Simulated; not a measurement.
# Ag2O4Fe2, PBE: a self-consistent calculation at fixed positions

Program: an electronic-structure code (development build), plane waves with its own PAW datasets. The cell matches entry 4331398 of the Crystallography Open Database, at 1.024 times its volume per atom.

## Input

Lengths are in Å, energies in eV and positions fractional. Keys for the starting density, mixing and convergence are left out.

```yaml
crystal:
  lattice:
    - [0.0, 1.76877026, 12.49328701]
    - [-1.53180452, -0.88439521, 12.49328701]
    - [1.53180452, -0.88439521, 12.49328701]
  atoms:
    - { symbol: Ag, position: [0.0, 0.0, 0.0] }
    - { symbol: Ag, position: [0.5, 0.5, 0.5] }
    - { symbol: O, position: [0.0556, 0.0556, 0.0556] }
    - { symbol: O, position: [0.5556, 0.5556, 0.5556] }
    - { symbol: O, position: [0.4444, 0.4444, 0.4444] }
    - { symbol: O, position: [0.9444, 0.9444, 0.9444] }
    - { symbol: Fe, position: [0.25, 0.25, 0.25], spin: 4.0 }
    - { symbol: Fe, position: [0.75, 0.75, 0.75], spin: -4.0 }
kpoints:
  mp_grid: { grid: [7, 7, 7], shift: [0.5, 0.5, 0.5] }
magnetization:
  spin_polarized: true
scf:
  occupations: { method: fermi_dirac, width: 0.026 }
hamiltonian:
  pseudopotentials: { kind: paw }
  xc: pbe
total_charge: -1
basis:
  ecutwfc: 420
```

## Result

- Free energy: -26396.1615 eV per cell, -3299.5202 eV per atom (its zero depends on the PAW datasets)
- Energy extrapolated to zero smearing: -26396.1553 eV per cell
- Valence electrons: 95
- k-points at the start of the run: 44
- Spin: collinear
- Total spin moment of the cell: about 0.0 μB

Electrons near each atom are the smooth valence density's integral over a sphere (radii in Å: Ag 1.40, O 0.95, Fe 1.40). The spheres may overlap, only waves up to 11 Å⁻¹ are summed, and the values aren't ionic charges. The spin moments are the program's own, from other spheres that don't overlap.

| Atom | Electrons | Spin moment, μB |
|---|---|---|
| Ag 1 | 18.21 | 0.00 |
| Ag 2 | 18.21 | 0.00 |
| O 3 | 5.72 | -0.24 |
| O 4 | 5.72 | 0.24 |
| O 5 | 5.72 | -0.24 |
| O 6 | 5.72 | 0.24 |
| Fe 7 | 15.86 | 3.54 |
| Fe 8 | 15.86 | -3.54 |

Long-wave Fourier components of the smooth valence density, as its integral over the cell times exp(-iG·r), in electrons:

| h k l | d, Å | Re | Im |
|---|---|---|---|
| 2 2 2 | 6.247 | -6.18 | 0.00 |
| 4 4 4 | 3.123 | 39.9 | 0.00 |
| 0 1 1 | 2.627 | 14.2 | 0.00 |
| 1 0 1 | 2.627 | 14.2 | 0.00 |
| 1 1 0 | 2.627 | 14.2 | 0.00 |
| 1 1 2 | 2.553 | 45.3 | 0.00 |
| 1 2 1 | 2.553 | 45.3 | 0.00 |
| 2 1 1 | 2.553 | 45.3 | 0.00 |
| 2 3 3 | 2.309 | 25.5 | 0.00 |
| 3 2 3 | 2.309 | 25.5 | 0.00 |
| 3 3 2 | 2.309 | 25.5 | 0.00 |
| 3 3 4 | 2.166 | -12.0 | 0.00 |
| 3 4 3 | 2.166 | -12.0 | 0.00 |
| 4 3 3 | 2.166 | -12.0 | 0.00 |

This state isn't known to be the ground state.
